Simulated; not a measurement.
# Cs2Se4Hg, r2SCANh: a self-consistent calculation at fixed positions

Program: an electronic-structure code (development build), plane waves with its own PAW datasets. The cell is a known structure type with other elements put in, at an estimated volume. It was generated, and needn't be a real material.

## Input

Lengths are in Å, energies in eV and positions fractional. Keys for the starting density, mixing and convergence are left out.

```yaml
crystal:
  lattice:
    - [0.0, 6.060846, 0.0]
    - [6.060846, 0.0, 0.0]
    - [3.030423, 3.030423, -6.06242]
  atoms:
    - { symbol: Cs, position: [0.5, 0.5, 0.0] }
    - { symbol: Cs, position: [0.25, 0.75, 0.5] }
    - { symbol: Se, position: [0.876, 0.3123, 0.7792] }
    - { symbol: Se, position: [0.6877, 0.6552, 0.2208] }
    - { symbol: Se, position: [0.3448, 0.9085, 0.7792] }
    - { symbol: Se, position: [0.0915, 0.124, 0.2208] }
    - { symbol: Hg, position: [0.75, 0.25, 0.5] }
kpoints:
  mp_grid: { grid: [2, 2, 2], shift: [0, 0, 0] }
magnetization:
  spin_polarized: false
scf:
  occupations: { method: fermi_dirac, width: 0.0307 }
hamiltonian:
  pseudopotentials: { kind: paw }
  xc: r2scanh
basis:
  ecutwfc: 500
```

## Result

The hybrid ran on the mesh above. Its free energy and density were then corrected to a 4×4×3 mesh, by adding the change that an r2SCAN run showed between the two meshes.

- Free energy: -47105.5038 eV per cell, -6729.3577 eV per atom (its zero depends on the PAW datasets)
- Valence electrons: 102
- k-points at the start of the run: 4
- Spin: not polarised

Electrons near each atom are the smooth valence density's integral over a sphere (radii in Å: Cs 1.40, Se 1.40, Hg 1.40). The spheres may overlap, only waves up to 11 Å⁻¹ are summed, and the values aren't ionic charges.

| Atom | Electrons |
|---|---|
| Cs 1 | 6.83 |
| Cs 2 | 6.82 |
| Se 3 | 14.94 |
| Se 4 | 14.94 |
| Se 5 | 14.94 |
| Se 6 | 14.93 |
| Hg 7 | 18.64 |

Long-wave Fourier components of the smooth valence density, as its integral over the cell times exp(-iG·r), in electrons:

| h k l | d, Å | Re | Im |
|---|---|---|---|
| 0 0 1 | 6.062 | -7.00 | 0.00 |
| 0 1 0 | 5.421 | 2.46 | -14.4 |
| 0 1 1 | 5.421 | 2.46 | 14.4 |
| 1 0 0 | 5.421 | 2.46 | 14.4 |
| 1 0 1 | 5.421 | 2.46 | -14.4 |
| 1 1 1 | 4.286 | -14.1 | 0.00 |
| 1 -1 0 | 4.286 | -14.1 | 0.00 |
| 1 1 0 | 3.499 | 22.0 | -44.6 |
| 1 1 2 | 3.499 | 22.0 | 44.6 |
| 1 -1 1 | 3.499 | 22.0 | -44.6 |
| 1 -1 -1 | 3.499 | 22.0 | 44.6 |
| 0 1 2 | 3.363 | -8.09 | -5.83 |
| 0 1 -1 | 3.363 | -8.08 | 5.83 |
| 1 0 2 | 3.363 | -8.09 | 5.83 |

This state isn't known to be the ground state.
